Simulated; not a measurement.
# Ta2O9SrBa3, r2SCAN: a self-consistent calculation at fixed positions

Program: an electronic-structure code (development build), plane waves with its own PAW datasets. The cell matches entry 4124646 of the Crystallography Open Database, at 1.012 times its volume per atom.

## Input

Lengths are in Å, energies in eV and positions fractional. Keys for the starting density, mixing and convergence are left out.

```yaml
crystal:
  lattice:
    - [2.986538, 5.172834, 0.0]
    - [-2.986538, 5.172834, 0.0]
    - [0.0, 0.0, 7.498971]
  atoms:
    - { symbol: Ta, position: [0.3333, 0.3334, 0.1667] }
    - { symbol: Ta, position: [0.6667, 0.6666, 0.8333] }
    - { symbol: O, position: [0.1667, 0.6666, 0.3333] }
    - { symbol: O, position: [0.1667, 0.1667, 0.3333] }
    - { symbol: O, position: [0.6666, 0.1667, 0.3333] }
    - { symbol: O, position: [0.8333, 0.3334, 0.6667] }
    - { symbol: O, position: [0.3334, 0.8333, 0.6667] }
    - { symbol: O, position: [0.8333, 0.8333, 0.6667] }
    - { symbol: Sr, position: [0.0, 0.0, 0.5] }
    - { symbol: Ba, position: [0.0, 0.0, 0.0] }
    - { symbol: O, position: [0.5, 0.5, 0.0] }
    - { symbol: O, position: [0.0, 0.5, 0.0] }
    - { symbol: O, position: [0.5, 0.0, 0.0] }
    - { symbol: Ba, position: [0.3333, 0.3334, 0.6667] }
    - { symbol: Ba, position: [0.6667, 0.6666, 0.3333] }
kpoints:
  mp_grid: { grid: [4, 4, 3], shift: [0.0, 0.0, 0.5] }
magnetization:
  spin_polarized: false
scf:
  occupations: { method: gaussian, width: 0.238 }
  lower_state_search: "off"
hamiltonian:
  pseudopotentials: { kind: paw }
  xc: r2scan
basis:
  ecutwfc: 500
```

## Result

- Free energy: -46474.4541 eV per cell, -3098.2969 eV per atom (its zero depends on the PAW datasets)
- Energy extrapolated to zero smearing: -46474.4541 eV per cell
- Valence electrons: 120
- k-points at the start of the run: 17
- Spin: not polarised

Electrons near each atom are the smooth valence density's integral over a sphere (radii in Å: Ta 1.40, O 0.95, Sr 1.40, Ba 1.40). The spheres may overlap, only waves up to 11 Å⁻¹ are summed, and the values aren't ionic charges.

| Atom | Electrons |
|---|---|
| Ta 1 | 11.08 |
| Ta 2 | 11.08 |
| O 3 | 5.69 |
| O 4 | 5.69 |
| O 5 | 5.69 |
| O 6 | 5.69 |
| O 7 | 5.69 |
| O 8 | 5.69 |
| Sr 9 | 8.95 |
| Ba 10 | 7.33 |
| O 11 | 5.71 |
| O 12 | 5.71 |
| O 13 | 5.71 |
| Ba 14 | 7.33 |
| Ba 15 | 7.33 |

Long-wave Fourier components of the smooth valence density, as its integral over the cell times exp(-iG·r), in electrons:

| h k l | d, Å | Re | Im |
|---|---|---|---|
| 0 0 1 | 7.499 | 2.38 | 0.00 |
| 0 1 0 | 5.173 | -2.20 | 0.00 |
| 1 0 0 | 5.173 | -2.19 | 0.00 |
| 1 1 0 | 5.173 | -2.19 | 0.00 |
| 0 1 1 | 4.258 | -23.4 | 0.00 |
| 0 1 -1 | 4.258 | 2.13 | 0.00 |
| 1 0 1 | 4.258 | -23.4 | 0.00 |
| 1 0 -1 | 4.258 | 2.13 | 0.00 |
| 1 1 1 | 4.258 | 2.13 | 0.00 |
| 1 1 -1 | 4.258 | -23.4 | 0.00 |
| 0 0 2 | 3.749 | -2.23 | 0.00 |
| 0 1 2 | 3.036 | -1.46 | 0.00 |
| 0 1 -2 | 3.036 | 14.4 | 0.00 |
| 1 0 2 | 3.036 | -1.47 | 0.00 |

This state isn't known to be the ground state.
